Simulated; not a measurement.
# Cs2Cu4O4, r2SCAN: a self-consistent calculation at fixed positions

Program: an electronic-structure code (development build), plane waves with its own PAW datasets. The cell is a known structure type with other elements put in, then strained and with its atoms displaced. It was generated, and needn't be a real material.

## Input

Lengths are in Å, energies in eV and positions fractional. Keys for the starting density, mixing and convergence are left out.

```yaml
crystal:
  lattice:
    - [-0.066177, 6.607951, 0.029585]
    - [6.015425, -0.060414, -0.025235]
    - [2.995095, 3.251858, -4.921267]
  atoms:
    - { symbol: Cs, position: [0.351322, 0.101964, 0.790418] }
    - { symbol: Cs, position: [0.643811, 0.891233, 0.212192] }
    - { symbol: Cu, position: [0.499425, 0.508662, 0.998889] }
    - { symbol: Cu, position: [0.990322, 0.497317, 0.002034] }
    - { symbol: O, position: [0.838202, 0.293749, 0.409737] }
    - { symbol: O, position: [0.272046, 0.302233, 0.391555] }
    - { symbol: O, position: [0.16741, 0.702659, 0.598346] }
    - { symbol: O, position: [0.739699, 0.697631, 0.598657] }
    - { symbol: Cu, position: [0.998656, 0.99324, 0.503749] }
    - { symbol: Cu, position: [0.996404, 0.499368, 0.499677] }
kpoints:
  mp_grid: { grid: [3, 4, 4], shift: [0.0, 0.0, 0.0] }
magnetization:
  spin_polarized: false
scf:
  occupations: { method: cold, width: 0.0143 }
  lower_state_search: "off"
hamiltonian:
  pseudopotentials: { kind: paw }
  xc: r2scan
basis:
  ecutwfc: 500
```

## Result

- Free energy: -40167.2527 eV per cell, -4016.7253 eV per atom (its zero depends on the PAW datasets)
- Energy extrapolated to zero smearing: -40167.2529 eV per cell
- Valence electrons: 118
- k-points at the start of the run: 26
- Spin: not polarised

Electrons near each atom are the smooth valence density's integral over a sphere (radii in Å: Cs 1.40, Cu 1.40, O 0.95). The spheres may overlap, only waves up to 11 Å⁻¹ are summed, and the values aren't ionic charges.

| Atom | Electrons |
|---|---|
| Cs 1 | 6.72 |
| Cs 2 | 6.72 |
| Cu 3 | 18.50 |
| Cu 4 | 18.40 |
| O 5 | 5.57 |
| O 6 | 5.56 |
| O 7 | 5.57 |
| O 8 | 5.57 |
| Cu 9 | 18.39 |
| Cu 10 | 18.37 |

Long-wave Fourier components of the smooth valence density, as its integral over the cell times exp(-iG·r), in electrons:

| h k l | d, Å | Re | Im |
|---|---|---|---|
| 1 0 0 | 5.509 | 31.5 | 1.34 |
| 1 0 1 | 5.464 | -32.0 | 0.56 |
| 0 1 1 | 5.152 | -31.8 | 0.59 |
| 0 1 0 | 5.114 | -31.6 | 1.45 |
| 0 0 1 | 4.923 | -15.1 | 0.20 |
| 1 -1 0 | 4.492 | 0.14 | -0.73 |
| 1 1 1 | 4.404 | 0.17 | -1.50 |
| 1 -1 -1 | 3.339 | -9.34 | 0.89 |
| 2 0 1 | 3.303 | 9.93 | 0.20 |
| 1 -1 1 | 3.299 | 9.77 | 1.13 |
| 1 1 2 | 3.283 | 9.59 | -2.28 |
| 1 1 0 | 3.282 | -8.96 | -1.54 |
| 0 2 1 | 3.007 | 24.1 | -1.75 |
| 1 0 -1 | 2.950 | -36.0 | -0.24 |

This state isn't known to be the ground state.
